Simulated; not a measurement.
# Ca2ZrTeO6Na5Au, r2SCAN: a self-consistent calculation at fixed positions

Program: an electronic-structure code (development build), plane waves with its own PAW datasets. The cell is a stack of two films. It was generated, and needn't be a real material.

## Input

Lengths are in Å, energies in eV and positions fractional. Keys for the starting density, mixing and convergence are left out.

```yaml
crystal:
  lattice:
    - [5.599587, -0.006204, 0.004171]
    - [2.794197, 5.062199, -0.00872]
    - [0.007218, -0.02073, 9.697913]
  atoms:
    - { symbol: Ca, position: [0.45292, 0.230176, 0.055931] }
    - { symbol: Ca, position: [0.816131, 0.524072, 0.290168] }
    - { symbol: Zr, position: [0.448699, 0.184752, 0.397866] }
    - { symbol: Te, position: [0.183353, 0.830483, 0.156721] }
    - { symbol: O, position: [0.682036, 0.353624, 0.455503] }
    - { symbol: O, position: [0.203135, 0.436352, 0.247819] }
    - { symbol: O, position: [0.600628, 0.553875, 0.105279] }
    - { symbol: O, position: [0.152903, 0.108504, 0.016851] }
    - { symbol: O, position: [0.694519, 0.049186, 0.211846] }
    - { symbol: O, position: [0.324895, 0.926417, 0.347719] }
    - { symbol: Na, position: [0.619786, 0.244613, 0.692555] }
    - { symbol: Na, position: [0.113814, 0.26849, 0.686809] }
    - { symbol: Na, position: [0.776668, 0.393305, 0.911407] }
    - { symbol: Na, position: [0.594813, 0.714002, 0.70454] }
    - { symbol: Au, position: [0.114291, 0.723059, 0.87783] }
    - { symbol: Na, position: [0.158862, 0.738872, 0.551683] }
kpoints:
  mp_grid: { grid: [4, 4, 2], shift: [0.5, 0.5, 0.0] }
magnetization:
  spin_polarized: false
scf:
  occupations: { method: cold, width: 0.0559 }
  lower_state_search: "off"
hamiltonian:
  pseudopotentials: { kind: paw }
  xc: r2scan
basis:
  ecutwfc: 500
```

## Result

- Free energy: -38855.3486 eV per cell, -2428.4593 eV per atom (its zero depends on the PAW datasets)
- Energy extrapolated to zero smearing: -38855.3480 eV per cell
- Valence electrons: 148
- k-points at the start of the run: 16
- Spin: not polarised

Electrons near each atom are the smooth valence density's integral over a sphere (radii in Å: Ca 1.40, Zr 1.40, Te 1.40, O 0.95, Na 1.40, Au 1.40). The spheres may overlap, only waves up to 11 Å⁻¹ are summed, and the values aren't ionic charges.

| Atom | Electrons |
|---|---|
| Ca 1 | 8.96 |
| Ca 2 | 8.88 |
| Zr 3 | 10.33 |
| Te 4 | 13.98 |
| O 5 | 5.67 |
| O 6 | 5.78 |
| O 7 | 5.68 |
| O 8 | 5.67 |
| O 9 | 5.70 |
| O 10 | 5.70 |
| Na 11 | 8.44 |
| Na 12 | 8.39 |
| Na 13 | 8.58 |
| Na 14 | 8.35 |
| Au 15 | 17.81 |
| Na 16 | 8.30 |

Long-wave Fourier components of the smooth valence density, as its integral over the cell times exp(-iG·r), in electrons:

| h k l | d, Å | Re | Im |
|---|---|---|---|
| 0 0 1 | 9.698 | 12.2 | -9.42 |
| 0 1 0 | 5.065 | -8.14 | -0.39 |
| 1 0 0 | 4.905 | -2.67 | -15.3 |
| 1 1 0 | 4.896 | 18.4 | 3.68 |
| 0 0 2 | 4.849 | -11.6 | -2.47 |
| 0 1 -1 | 4.498 | 2.12 | 16.1 |
| 0 1 1 | 4.482 | -3.71 | 0.61 |
| 1 0 1 | 4.383 | 5.97 | 3.18 |
| 1 1 -1 | 4.372 | 10.5 | -4.33 |
| 1 0 -1 | 4.371 | 16.5 | -15.5 |
| 1 1 1 | 4.369 | 9.61 | 5.17 |
| 0 1 -2 | 3.510 | 3.36 | 0.99 |
| 0 1 2 | 3.495 | 1.76 | -13.0 |
| 1 0 2 | 3.454 | -4.40 | 0.97 |

This state isn't known to be the ground state.
